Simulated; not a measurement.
# Ir2P4, PBE: a self-consistent calculation at fixed positions

Program: an electronic-structure code (development build), plane waves with its own PAW datasets. The cell is a known structure type with other elements put in, at an estimated volume. It was generated, and needn't be a real material.

## Input

Lengths are in Å, energies in eV and positions fractional. Keys for the starting density, mixing and convergence are left out.

```yaml
crystal:
  lattice:
    - [5.18443605, 0.0, 0.0]
    - [0.0, 5.99850699, 0.0]
    - [0.0, 0.0, 2.96591827]
  atoms:
    - { symbol: Ir, position: [0.0, 0.0, 0.0] }
    - { symbol: Ir, position: [0.5, 0.5, 0.5] }
    - { symbol: P, position: [0.1634, 0.3723, 0.0] }
    - { symbol: P, position: [0.8366, 0.6277, 0.0] }
    - { symbol: P, position: [0.6634, 0.1277, 0.5] }
    - { symbol: P, position: [0.3366, 0.8723, 0.5] }
kpoints:
  mp_grid: { grid: [4, 3, 6], shift: [0.5, 0.5, 0.5] }
magnetization:
  spin_polarized: false
scf:
  occupations: { method: fermi_dirac }
  lower_state_search: "off"
hamiltonian:
  pseudopotentials: { kind: paw }
  xc: pbe
basis:
  ecutwfc: 420
```

## Result

- Free energy: -26896.5279 eV per cell, -4482.7546 eV per atom (its zero depends on the PAW datasets)
- Energy extrapolated to zero smearing: -26896.4691 eV per cell
- Valence electrons: 54
- k-points at the start of the run: 12
- Spin: not polarised

Electrons near each atom are the smooth valence density's integral over a sphere (radii in Å: Ir 1.40, P 1.39). The spheres may overlap, only waves up to 11 Å⁻¹ are summed, and the values aren't ionic charges.

| Atom | Electrons |
|---|---|
| Ir 1 | 16.32 |
| Ir 2 | 16.32 |
| P 3 | 4.86 |
| P 4 | 4.86 |
| P 5 | 4.86 |
| P 6 | 4.86 |

Long-wave Fourier components of the smooth valence density, as the integral over the cell of the density times exp(-iG·r), in electrons:

| h k l | d, Å | Re | Im |
|---|---|---|---|
| 1 1 0 | 3.922 | 20.7 | 0.00 |
| 1 -1 0 | 3.922 | 20.7 | 0.00 |
| 0 2 0 | 2.999 | 19.6 | 0.00 |
| 0 1 1 | 2.659 | 13.9 | 0.00 |
| 0 1 -1 | 2.659 | 13.9 | 0.00 |
| 1 2 0 | 2.596 | 3.96 | 0.00 |
| 1 -2 0 | 2.596 | -3.96 | 0.00 |
| 2 0 0 | 2.592 | 14.7 | 0.00 |
| 1 0 1 | 2.574 | 19.2 | 0.00 |
| 1 0 -1 | 2.574 | 19.2 | 0.00 |
| 2 1 0 | 2.380 | -2.27 | 0.00 |
| 2 -1 0 | 2.380 | 2.27 | 0.00 |
| 1 1 1 | 2.366 | -2.07 | 0.00 |
| 1 1 -1 | 2.366 | -2.07 | 0.00 |

This state isn't known to be the ground state.
